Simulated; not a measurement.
# S2Ta, PBE: a self-consistent calculation at fixed positions

Program: an electronic-structure code (development build), plane waves with its own PAW datasets. The cell matches entry 1538041 of the Crystallography Open Database, at 0.990 times its volume per atom.

## Input

Lengths are in Å, energies in eV and positions fractional. Keys for the starting density, mixing and convergence are left out.

```yaml
crystal:
  lattice:
    - [0.863168, -3.201274, 0.0]
    - [0.863168, -1.484265, -2.836389]
    - [6.367928, 0.0, 0.0]
  atoms:
    - { symbol: S, position: [0.75, 0.75, 0.75] }
    - { symbol: S, position: [0.25, 0.25, 0.25] }
    - { symbol: Ta, position: [0.0, 0.0, 0.0] }
kpoints:
  mp_grid: { grid: [6, 6, 3], shift: [0.5, 0.5, 0.5] }
magnetization:
  spin_polarized: false
scf:
  occupations: { method: fermi_dirac }
  lower_state_search: "off"
hamiltonian:
  pseudopotentials: { kind: paw }
  xc: pbe
basis:
  ecutwfc: 420
```

## Result

- Free energy: -11739.4505 eV per cell, -3913.1502 eV per atom (its zero depends on the PAW datasets)
- Energy extrapolated to zero smearing: -11739.4312 eV per cell
- Valence electrons: 25
- k-points at the start of the run: 33
- Spin: not polarised

Electrons near each atom are the smooth valence density's integral over a sphere (radii in Å: S 1.32, Ta 1.40). The spheres may overlap, only waves up to 11 Å⁻¹ are summed, and the values aren't ionic charges.

| Atom | Electrons |
|---|---|
| S 1 | 5.52 |
| S 2 | 5.52 |
| Ta 3 | 11.41 |

Long-wave Fourier components of the smooth valence density, as its integral over the cell times exp(-iG·r), in electrons:

| h k l | d, Å | Re | Im |
|---|---|---|---|
| 0 0 1 | 6.073 | 10.7 | 0.00 |
| 0 0 2 | 3.037 | 1.23 | 0.00 |
| 0 1 0 | 2.836 | 6.09 | 0.00 |
| 1 1 1 | 2.836 | 6.09 | 0.00 |
| 1 0 0 | 2.836 | 6.09 | 0.00 |
| 0 1 1 | 2.739 | 1.39 | 0.00 |
| 1 0 1 | 2.739 | 1.39 | 0.00 |
| 1 1 0 | 2.739 | 1.39 | 0.00 |
| 1 1 2 | 2.429 | 8.18 | 0.00 |
| 0 1 -1 | 2.429 | 8.20 | 0.00 |
| 1 0 -1 | 2.429 | 8.20 | 0.00 |
| 0 1 2 | 2.255 | 4.21 | 0.00 |
| 1 0 2 | 2.255 | 4.21 | 0.00 |
| 1 1 -1 | 2.255 | 4.21 | 0.00 |

This state isn't known to be the ground state.
